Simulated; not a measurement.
# Ni2P4, a composed functional: a self-consistent calculation at fixed positions

Program: an electronic-structure code (development build), plane waves with its own PAW datasets. The cell matches entry 4003030 of the Crystallography Open Database, at 1.024 times its volume per atom.

## Input

Lengths are in Å, energies in eV and positions fractional. Keys for the starting density, mixing and convergence are left out.

```yaml
crystal:
  lattice:
    - [3.2119425, 2.82968597, 0.0]
    - [3.2119425, -2.82968597, 0.0]
    - [2.80438025, 0.0, -4.93098832]
  atoms:
    - { symbol: Ni, position: [0.5, 0.0, 0.0], spin: 2.0 }
    - { symbol: Ni, position: [0.0, 0.5, 0.5], spin: 2.0 }
    - { symbol: P, position: [0.31402, 0.0838, 0.66391], spin: 0.0 }
    - { symbol: P, position: [0.9162, 0.68598, 0.83609], spin: 0.0 }
    - { symbol: P, position: [0.68598, 0.9162, 0.33609], spin: 0.0 }
    - { symbol: P, position: [0.0838, 0.31402, 0.16391], spin: 0.0 }
kpoints:
  mp_grid: { grid: [3, 3, 2], shift: [0, 0, 0] }
magnetization:
  spin_polarized: true
scf:
  occupations: { method: fermi_dirac }
hamiltonian:
  pseudopotentials: { kind: paw }
  xc:
    exchange: pbe
    correlation: pbe
    exx: { coeff: 0.298, omega: 0.127 }
basis:
  ecutwfc: 420
```

## Result

The hybrid ran on the mesh above. Its free energy and density were then corrected to a 5×5×4 mesh, by adding the change that a PBE run showed between the two meshes.

- Free energy: -14702.6463 eV per cell, -2450.4410 eV per atom (its zero depends on the PAW datasets)
- Valence electrons: 56
- k-points at the start of the run: 8
- Spin: collinear, with every site's spin moment under 0.01 μB

Electrons near each atom are the smooth valence density's integral over a sphere (radii in Å: Ni 1.38, P 1.39). The spheres may overlap, only waves up to 11 Å⁻¹ are summed, and the values aren't ionic charges.

| Atom | Electrons |
|---|---|
| Ni 1 | 18.15 |
| Ni 2 | 18.15 |
| P 3 | 4.91 |
| P 4 | 4.91 |
| P 5 | 4.91 |
| P 6 | 4.91 |

Long-wave Fourier components of the smooth valence density, as its integral over the cell times exp(-iG·r), in electrons:

| h k l | d, Å | Re | Im |
|---|---|---|---|
| 0 1 0 | 3.975 | 2.59 | 0.00 |
| 1 0 0 | 3.975 | 2.59 | 0.00 |
| 0 1 1 | 3.821 | 24.9 | 0.00 |
| 1 0 1 | 3.821 | -24.9 | 0.00 |
| 1 -1 0 | 2.830 | -25.8 | 0.00 |
| 1 1 0 | 2.792 | -31.2 | 0.00 |
| 0 1 -1 | 2.670 | 25.1 | 0.00 |
| 1 0 -1 | 2.670 | -25.1 | 0.00 |
| 1 1 2 | 2.589 | -26.1 | 0.00 |
| 0 1 2 | 2.532 | -3.24 | 0.00 |
| 1 0 2 | 2.532 | -3.24 | 0.00 |
| 0 0 2 | 2.466 | 22.6 | 0.00 |
| 1 -1 1 | 2.454 | 3.34 | 0.00 |
| 1 -1 -1 | 2.454 | -3.34 | 0.00 |

This state isn't known to be the ground state.
